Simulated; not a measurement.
# Ho8S6, PBE: a self-consistent calculation at fixed positions

Program: an electronic-structure code (development build), plane waves with its own PAW datasets. The system is an isolated atom, molecule or cluster in a periodic box.

## Input

Lengths are in Å, energies in eV and positions fractional. Keys for the starting density, mixing and convergence are left out.

```yaml
crystal:
  lattice:
    - [15.625897, 0.0, 0.0]
    - [0.0, 19.497282, 0.0]
    - [0.0, 0.0, 18.09882]
  atoms:
    - { symbol: Ho, position: [0.533177448, 0.503840436, 0.570548311] }
    - { symbol: S, position: [0.426051124, 0.398230239, 0.567030955] }
    - { symbol: S, position: [0.573331108, 0.637099735, 0.584369066] }
    - { symbol: S, position: [0.532090409, 0.495431056, 0.720732085] }
    - { symbol: Ho, position: [0.489208782, 0.362969311, 0.709066364] }
    - { symbol: Ho, position: [0.638021697, 0.60249004, 0.723618177] }
    - { symbol: Ho, position: [0.427199055, 0.406368524, 0.414310646] }
    - { symbol: S, position: [0.466692338, 0.537575992, 0.426991126] }
    - { symbol: Ho, position: [0.57342194, 0.645586395, 0.430538214] }
    - { symbol: Ho, position: [0.383541648, 0.26682188, 0.553254915] }
    - { symbol: Ho, position: [0.679878539, 0.743441936, 0.586348908] }
    - { symbol: Ho, position: [0.46691516, 0.547670579, 0.276381823] }
    - { symbol: S, position: [0.320121461, 0.300042245, 0.410990694] }
    - { symbol: S, position: [0.384275584, 0.256558064, 0.705256734] }
kpoints:
  mp_grid: { grid: [1, 1, 1], shift: [0.0, 0.0, 0.0] }
magnetization:
  spin_polarized: false
scf:
  occupations: { method: gaussian, width: 0.1621 }
  lower_state_search: "off"
hamiltonian:
  pseudopotentials: { kind: paw }
  xc: pbe
basis:
  ecutwfc: 420
```

## Result

- Free energy: -95955.4981 eV per cell, -6853.9642 eV per atom (its zero depends on the PAW datasets)
- Energy extrapolated to zero smearing: -95953.7225 eV per cell
- Valence electrons: 204
- k-points at the start of the run: 1
- Spin: not polarised

Electrons near each atom are the smooth valence density's integral over a sphere (radii in Å: Ho 1.40, S 1.32). The spheres may overlap, only waves up to 11 Å⁻¹ are summed, and the values aren't ionic charges.

| Atom | Electrons |
|---|---|
| Ho 1 | 19.00 |
| S 2 | 5.40 |
| S 3 | 5.40 |
| S 4 | 5.36 |
| Ho 5 | 18.95 |
| Ho 6 | 18.94 |
| Ho 7 | 18.97 |
| S 8 | 5.41 |
| Ho 9 | 18.94 |
| Ho 10 | 18.91 |
| Ho 11 | 18.93 |
| Ho 12 | 18.91 |
| S 13 | 5.21 |
| S 14 | 5.24 |

Long-wave Fourier components of the smooth valence density, as its integral over the cell times exp(-iG·r), in electrons:

| h k l | d, Å | Re | Im |
|---|---|---|---|
| 0 1 0 | 19.497 | -126 | -1.33 |
| 0 0 1 | 18.099 | -128 | 38.0 |
| 1 0 0 | 15.626 | -163 | 9.21 |
| 0 1 1 | 13.265 | 79.9 | -10.2 |
| 0 1 -1 | 13.265 | 63.3 | 13.7 |
| 1 1 0 | 12.193 | 44.5 | 1.18 |
| 1 -1 0 | 12.193 | 175 | -14.5 |
| 1 0 1 | 11.828 | 74.0 | -26.4 |
| 1 0 -1 | 11.828 | 127 | 22.6 |
| 1 1 1 | 10.112 | -11.3 | -19.5 |
| 1 1 -1 | 10.112 | -18.8 | 9.81 |
| 1 -1 1 | 10.112 | -74.4 | 34.3 |
| 1 -1 -1 | 10.112 | -148 | -24.6 |
| 0 2 0 | 9.749 | 3.14 | -8.63 |

This state isn't known to be the ground state.
